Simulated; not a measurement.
# CoCl2F2H4, PBE +U: a self-consistent calculation at fixed positions

Program: an electronic-structure code (development build), plane waves with its own PAW datasets. The cell is a known structure type with other elements put in, at an estimated volume. It was generated, and needn't be a real material.

## Input

Lengths are in Å, energies in eV and positions fractional. Keys for the starting density, mixing and convergence are left out.

```yaml
crystal:
  lattice:
    - [3.69350587, 4.34016974, 0.0]
    - [3.69350587, -4.34016974, 0.0]
    - [0.47773183, 0.0, -3.58996054]
  atoms:
    - { symbol: Co, position: [0.0, 0.0, 0.0], spin: 3.0 }
    - { symbol: Cl, position: [0.2373, 0.2373, 0.4418] }
    - { symbol: Cl, position: [0.7627, 0.7627, 0.5582] }
    - { symbol: F, position: [0.2378, 0.7622, 0.0] }
    - { symbol: F, position: [0.7622, 0.2378, 0.0] }
    - { symbol: H, position: [0.376155, 0.759709, 0.818848] }
    - { symbol: H, position: [0.240291, 0.623845, 0.181152] }
    - { symbol: H, position: [0.623845, 0.240291, 0.181152] }
    - { symbol: H, position: [0.759709, 0.376155, 0.818848] }
kpoints:
  mp_grid: { grid: [3, 3, 5], shift: [0.0, 0.0, 0.0] }
magnetization:
  spin_polarized: true
scf:
  occupations: { method: fermi_dirac, width: 0.1401 }
  lower_state_search: "off"
hamiltonian:
  pseudopotentials: { kind: paw }
  xc: pbe
  hubbard: { projectors: atomic, sites: [{ species: Co, l: d, u_eff: 6.04 }] }
basis:
  ecutwfc: 420
```

## Result

- Free energy: -8958.9177 eV per cell, -995.4353 eV per atom (its zero depends on the PAW datasets)
- Energy extrapolated to zero smearing: -8958.8592 eV per cell
- Valence electrons: 49
- k-points at the start of the run: 16
- Spin: collinear
- Total spin moment of the cell: about 1.9 μB

Electrons near each atom are the smooth valence density's integral over a sphere (radii in Å: Co 1.39, Cl 1.28, F 0.96, H 0.66). The spheres may overlap, only waves up to 11 Å⁻¹ are summed, and the values aren't ionic charges. The spin moments are the program's own, from other spheres that don't overlap.

| Atom | Electrons | Spin moment, μB |
|---|---|---|
| Co 1 | 16.41 | 1.77 |
| Cl 2 | 6.22 | 0.00 |
| Cl 3 | 6.22 | 0.00 |
| F 4 | 6.93 | 0.00 |
| F 5 | 6.93 | 0.00 |
| H 6 | 0.95 | 0.00 |
| H 7 | 0.95 | 0.00 |
| H 8 | 0.95 | 0.00 |
| H 9 | 0.95 | 0.00 |

Eigenvalues of the Hubbard occupation matrices (spin up; spin down):

- Co 1 3d: 0.99 0.99 0.99 0.99 0.99; 0.07 0.08 0.98 0.98 0.98

Long-wave Fourier components of the smooth valence density, as its integral over the cell times exp(-iG·r), in electrons:

| h k l | d, Å | Re | Im |
|---|---|---|---|
| 0 1 0 | 5.597 | 16.3 | 0.00 |
| 1 0 0 | 5.597 | 16.3 | 0.00 |
| 1 -1 0 | 4.340 | 10.8 | 0.00 |
| 1 1 0 | 3.661 | 18.0 | 0.00 |
| 0 0 1 | 3.590 | 17.8 | 0.00 |
| 0 1 1 | 3.171 | 10.0 | 0.00 |
| 1 0 1 | 3.171 | 10.0 | 0.00 |
| 0 1 -1 | 2.892 | 15.1 | 0.00 |
| 1 0 -1 | 2.892 | 15.1 | 0.00 |
| 0 2 0 | 2.799 | -4.98 | 0.00 |
| 2 0 0 | 2.799 | -4.98 | 0.00 |
| 1 -1 1 | 2.766 | -4.22 | 0.00 |
| 1 -1 -1 | 2.766 | -4.22 | 0.00 |
| 1 1 1 | 2.751 | 29.1 | 0.00 |

This state isn't known to be the ground state.
